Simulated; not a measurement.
# Rb4N4C4S4, a composed functional: a self-consistent calculation at fixed positions

Program: an electronic-structure code (development build), plane waves with its own PAW datasets. The cell is a known structure type with other elements put in, at an estimated volume. It was generated, and needn't be a real material.

## Input

Lengths are in Å, energies in eV and positions fractional. Keys for the starting density, mixing and convergence are left out.

```yaml
crystal:
  lattice:
    - [6.842669, 0.0, 0.0]
    - [0.0, 7.787902, 0.0]
    - [0.0, 0.0, 6.816983]
  atoms:
    - { symbol: Rb, position: [0.212, 0.0, 0.75] }
    - { symbol: Rb, position: [0.788, 0.5, 0.25] }
    - { symbol: Rb, position: [0.788, 0.0, 0.25] }
    - { symbol: Rb, position: [0.212, 0.5, 0.75] }
    - { symbol: "N", position: [0.08, 0.25, 0.4] }
    - { symbol: "N", position: [0.92, 0.25, 0.9] }
    - { symbol: "N", position: [0.08, 0.75, 0.1] }
    - { symbol: "N", position: [0.92, 0.75, 0.6] }
    - { symbol: C, position: [0.205, 0.25, 0.28] }
    - { symbol: C, position: [0.795, 0.25, 0.78] }
    - { symbol: C, position: [0.205, 0.75, 0.22] }
    - { symbol: C, position: [0.795, 0.75, 0.72] }
    - { symbol: S, position: [0.385, 0.25, 0.095] }
    - { symbol: S, position: [0.615, 0.25, 0.595] }
    - { symbol: S, position: [0.385, 0.75, 0.405] }
    - { symbol: S, position: [0.615, 0.75, 0.905] }
kpoints:
  mp_grid: { grid: [3, 3, 3], shift: [0.5, 0.5, 0.0] }
magnetization:
  spin_polarized: false
scf:
  occupations: { method: fermi_dirac }
  lower_state_search: "off"
hamiltonian:
  pseudopotentials: { kind: paw }
  xc: { exchange: r2scan, correlation: pbe }
basis:
  ecutwfc: 500
```

## Result

- Free energy: -19287.4913 eV per cell, -1205.4682 eV per atom (its zero depends on the PAW datasets)
- Energy extrapolated to zero smearing: -19287.4913 eV per cell
- Valence electrons: 96
- k-points at the start of the run: 8
- Spin: not polarised

Electrons near each atom are the smooth valence density's integral over a sphere (radii in Å: Rb 1.40, N 1.02, C 1.06, S 1.32). The spheres may overlap, only waves up to 11 Å⁻¹ are summed, and the values aren't ionic charges.

| Atom | Electrons |
|---|---|
| Rb 1 | 7.48 |
| Rb 2 | 7.48 |
| Rb 3 | 7.48 |
| Rb 4 | 7.48 |
| N 5 | 5.31 |
| N 6 | 5.31 |
| N 7 | 5.31 |
| N 8 | 5.31 |
| C 9 | 4.63 |
| C 10 | 4.63 |
| C 11 | 4.63 |
| C 12 | 4.63 |
| S 13 | 5.48 |
| S 14 | 5.48 |
| S 15 | 5.48 |
| S 16 | 5.48 |

Long-wave Fourier components of the smooth valence density, as its integral over the cell times exp(-iG·r), in electrons:

| h k l | d, Å | Re | Im |
|---|---|---|---|
| 1 0 0 | 6.843 | 11.9 | 0.00 |
| 1 0 1 | 4.829 | 1.60 | 0.00 |
| 1 0 -1 | 4.829 | -1.60 | 0.00 |
| 1 1 1 | 4.104 | -0.28 | 0.00 |
| 1 1 -1 | 4.104 | -0.28 | 0.00 |
| 1 -1 1 | 4.104 | 0.28 | 0.00 |
| 1 -1 -1 | 4.104 | 0.28 | 0.00 |
| 0 2 0 | 3.894 | -19.9 | 0.00 |
| 2 0 0 | 3.421 | -15.8 | 0.00 |
| 0 0 2 | 3.409 | -19.0 | 0.00 |
| 1 2 0 | 3.384 | -2.27 | 0.00 |
| 1 -2 0 | 3.384 | -2.27 | 0.00 |
| 0 1 2 | 3.123 | 6.32 | 0.00 |
| 0 1 -2 | 3.123 | -6.32 | 0.00 |

This state isn't known to be the ground state.
